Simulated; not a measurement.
# Ag4Hg2Se6, a composed functional: a self-consistent calculation at fixed positions

Program: an electronic-structure code (development build), plane waves with its own PAW datasets. The cell is a known structure type with other elements put in, then strained and with its atoms displaced. It was generated, and needn't be a real material.

## Input

Lengths are in Å, energies in eV and positions fractional. Keys for the starting density, mixing and convergence are left out.

```yaml
crystal:
  lattice:
    - [7.667421, -0.027391, 0.000158]
    - [-0.027391, 7.685393, -0.036754]
    - [0.000114, -0.026488, 5.446457]
  atoms:
    - { symbol: Ag, position: [0.982218, 0.978415, 0.04037] }
    - { symbol: Ag, position: [0.505357, 0.991533, 0.010692] }
    - { symbol: Ag, position: [0.005888, 0.497864, 0.993289] }
    - { symbol: Ag, position: [0.478321, 0.529607, 0.99345] }
    - { symbol: Hg, position: [0.343471, 0.64519, 0.345953] }
    - { symbol: Hg, position: [0.664212, 0.316556, 0.612275] }
    - { symbol: Se, position: [0.819406, 0.181342, 0.269375] }
    - { symbol: Se, position: [0.823964, 0.652055, 0.265945] }
    - { symbol: Se, position: [0.363849, 0.202248, 0.244859] }
    - { symbol: Se, position: [0.203273, 0.853475, 0.722727] }
    - { symbol: Se, position: [0.648806, 0.811841, 0.744292] }
    - { symbol: Se, position: [0.151246, 0.351356, 0.732639] }
kpoints:
  mp_grid: { grid: [3, 3, 4], shift: [0.5, 0.5, 0.5] }
magnetization:
  spin_polarized: false
scf:
  occupations: { method: methfessel_paxton, width: 0.2085 }
  lower_state_search: "off"
hamiltonian:
  pseudopotentials: { kind: paw }
  xc: { exchange: rpw86, correlation: lyp }
basis:
  ecutwfc: 420
```

## Result

- Free energy: -91303.7120 eV per cell, -7608.6427 eV per atom (its zero depends on the PAW datasets)
- Energy extrapolated to zero smearing: -91303.7100 eV per cell
- Valence electrons: 212
- k-points at the start of the run: 18
- Spin: not polarised

Electrons near each atom are the smooth valence density's integral over a sphere (radii in Å: Ag 1.40, Hg 1.40, Se 1.40). The spheres may overlap, only waves up to 11 Å⁻¹ are summed, and the values aren't ionic charges.

| Atom | Electrons |
|---|---|
| Ag 1 | 18.02 |
| Ag 2 | 18.22 |
| Ag 3 | 18.40 |
| Ag 4 | 18.08 |
| Hg 5 | 18.61 |
| Hg 6 | 18.52 |
| Se 7 | 15.02 |
| Se 8 | 14.88 |
| Se 9 | 14.88 |
| Se 10 | 14.77 |
| Se 11 | 14.93 |
| Se 12 | 15.12 |

Long-wave Fourier components of the smooth valence density, as its integral over the cell times exp(-iG·r), in electrons:

| h k l | d, Å | Re | Im |
|---|---|---|---|
| 0 1 0 | 7.685 | -10.8 | 2.16 |
| 1 0 0 | 7.667 | -12.2 | 1.13 |
| 1 -1 0 | 5.447 | -7.62 | 9.68 |
| 0 0 1 | 5.446 | 35.8 | -6.98 |
| 1 1 0 | 5.409 | 6.28 | 1.92 |
| 0 1 -1 | 4.464 | 15.0 | 7.40 |
| 1 0 -1 | 4.440 | 0.92 | -3.31 |
| 1 0 1 | 4.440 | 15.0 | -3.38 |
| 0 1 1 | 4.423 | 3.88 | 9.23 |
| 1 -1 1 | 3.865 | 3.78 | 1.48 |
| 1 1 -1 | 3.851 | -32.0 | 8.97 |
| 0 2 0 | 3.842 | 4.83 | 1.55 |
| 1 -1 -1 | 3.838 | 14.5 | 12.9 |
| 2 0 0 | 3.834 | 9.46 | 6.97 |

This state isn't known to be the ground state.
